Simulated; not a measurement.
# RuTb, r2SCAN: a self-consistent calculation at fixed positions

Program: an electronic-structure code (development build), plane waves with its own PAW datasets. The cell is a known structure type with other elements put in, then strained and with its atoms displaced. It was generated, and needn't be a real material.

## Input

Lengths are in Å, energies in eV and positions fractional. Keys for the starting density, mixing and convergence are left out.

```yaml
crystal:
  lattice:
    - [3.656291, 0.015468, -0.080318]
    - [0.015468, 3.590659, -0.01838]
    - [-0.080318, -0.01838, 3.669751]
  atoms:
    - { symbol: Ru, position: [0.005953, 0.001327, 0.996283] }
    - { symbol: Tb, position: [0.488558, 0.48832, 0.491646] }
kpoints:
  mp_grid: { grid: [5, 5, 5], shift: [0.5, 0.0, 0.5] }
magnetization:
  spin_polarized: false
scf:
  occupations: { method: methfessel_paxton, width: 0.0217 }
hamiltonian:
  pseudopotentials: { kind: paw }
  xc: r2scan
basis:
  ecutwfc: 500
```

## Result

- Free energy: -15841.8054 eV per cell, -7920.9027 eV per atom (its zero depends on the PAW datasets)
- Energy extrapolated to zero smearing: -15841.8054 eV per cell
- Valence electrons: 35
- k-points at the start of the run: 63
- Spin: not polarised

Electrons near each atom are the smooth valence density's integral over a sphere (radii in Å: Ru 1.40, Tb 1.40). The spheres may overlap, only waves up to 11 Å⁻¹ are summed, and the values aren't ionic charges.

| Atom | Electrons |
|---|---|
| Ru 1 | 14.88 |
| Tb 2 | 16.74 |

Long-wave Fourier components of the smooth valence density, as its integral over the cell times exp(-iG·r), in electrons:

| h k l | d, Å | Re | Im |
|---|---|---|---|
| 0 0 1 | 3.667 | -1.86 | -0.43 |
| 1 0 0 | 3.654 | -1.84 | -1.38 |
| 0 1 0 | 3.590 | -1.86 | -1.06 |
| 1 0 -1 | 2.647 | 18.9 | -0.32 |
| 0 1 -1 | 2.578 | 18.4 | -0.05 |
| 1 1 0 | 2.571 | 18.2 | 1.08 |
| 0 1 1 | 2.553 | 18.1 | 1.38 |
| 1 -1 0 | 2.550 | 18.2 | -0.25 |
| 1 0 1 | 2.533 | 18.0 | 1.12 |
| 1 1 -1 | 2.144 | -1.95 | -1.22 |
| 1 -1 -1 | 2.117 | -1.96 | 0.12 |
| 1 -1 1 | 2.071 | -1.94 | -0.44 |
| 1 1 1 | 2.069 | -1.81 | -1.71 |
| 0 0 2 | 1.833 | 11.6 | 0.93 |

This state isn't known to be the ground state.
